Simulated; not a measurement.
# Ti3Au, PBE: a self-consistent calculation at fixed positions

Program: an electronic-structure code (development build), plane waves with its own PAW datasets. The cell is a known structure type with other elements put in, then strained and with its atoms displaced. It was generated, and needn't be a real material.

## Input

Lengths are in Å, energies in eV and positions fractional. Keys for the starting density, mixing and convergence are left out.

```yaml
crystal:
  lattice:
    - [3.974103, -0.005455, -0.031685]
    - [-0.005455, 4.035604, -0.011723]
    - [-0.031685, -0.011723, 4.0047]
  atoms:
    - { symbol: Ti, position: [0.988908, 0.499725, 0.498467] }
    - { symbol: Ti, position: [0.493819, 0.990323, 0.510135] }
    - { symbol: Ti, position: [0.478879, 0.51893, 0.014748] }
    - { symbol: Au, position: [0.9732, 0.98236, 0.000731] }
kpoints:
  mp_grid: { grid: [5, 5, 5], shift: [0.0, 0.0, 0.5] }
magnetization:
  spin_polarized: false
scf:
  occupations: { method: fermi_dirac }
  lower_state_search: "off"
hamiltonian:
  pseudopotentials: { kind: paw }
  xc: pbe
basis:
  ecutwfc: 420
```

## Result

- Free energy: -20649.2254 eV per cell, -5162.3063 eV per atom (its zero depends on the PAW datasets)
- Energy extrapolated to zero smearing: -20649.1313 eV per cell
- Valence electrons: 55
- k-points at the start of the run: 63
- Spin: not polarised

Electrons near each atom are the smooth valence density's integral over a sphere (radii in Å: Ti 1.40, Au 1.40). The spheres may overlap, only waves up to 11 Å⁻¹ are summed, and the values aren't ionic charges.

| Atom | Electrons |
|---|---|
| Ti 1 | 11.05 |
| Ti 2 | 11.05 |
| Ti 3 | 11.06 |
| Au 4 | 18.15 |

Long-wave Fourier components of the smooth valence density, as its integral over the cell times exp(-iG·r), in electrons:

| h k l | d, Å | Re | Im |
|---|---|---|---|
| 0 1 0 | 4.035 | 5.39 | 3.20 |
| 0 0 1 | 4.004 | 5.39 | -0.42 |
| 1 0 0 | 3.974 | 5.24 | 1.49 |
| 0 1 -1 | 2.851 | 4.17 | 0.53 |
| 1 0 -1 | 2.843 | 4.16 | 0.65 |
| 1 -1 0 | 2.835 | 3.93 | 2.07 |
| 0 1 1 | 2.834 | 4.26 | 2.73 |
| 1 1 0 | 2.828 | 3.76 | 1.96 |
| 1 0 1 | 2.798 | 3.98 | 0.81 |
| 1 1 -1 | 2.327 | 25.5 | 4.36 |
| 1 -1 -1 | 2.322 | 25.5 | 3.04 |
| 1 -1 1 | 2.306 | 25.6 | 1.30 |
| 1 1 1 | 2.293 | 25.1 | 2.54 |
| 0 2 0 | 2.018 | 21.3 | 0.98 |

This state isn't known to be the ground state.
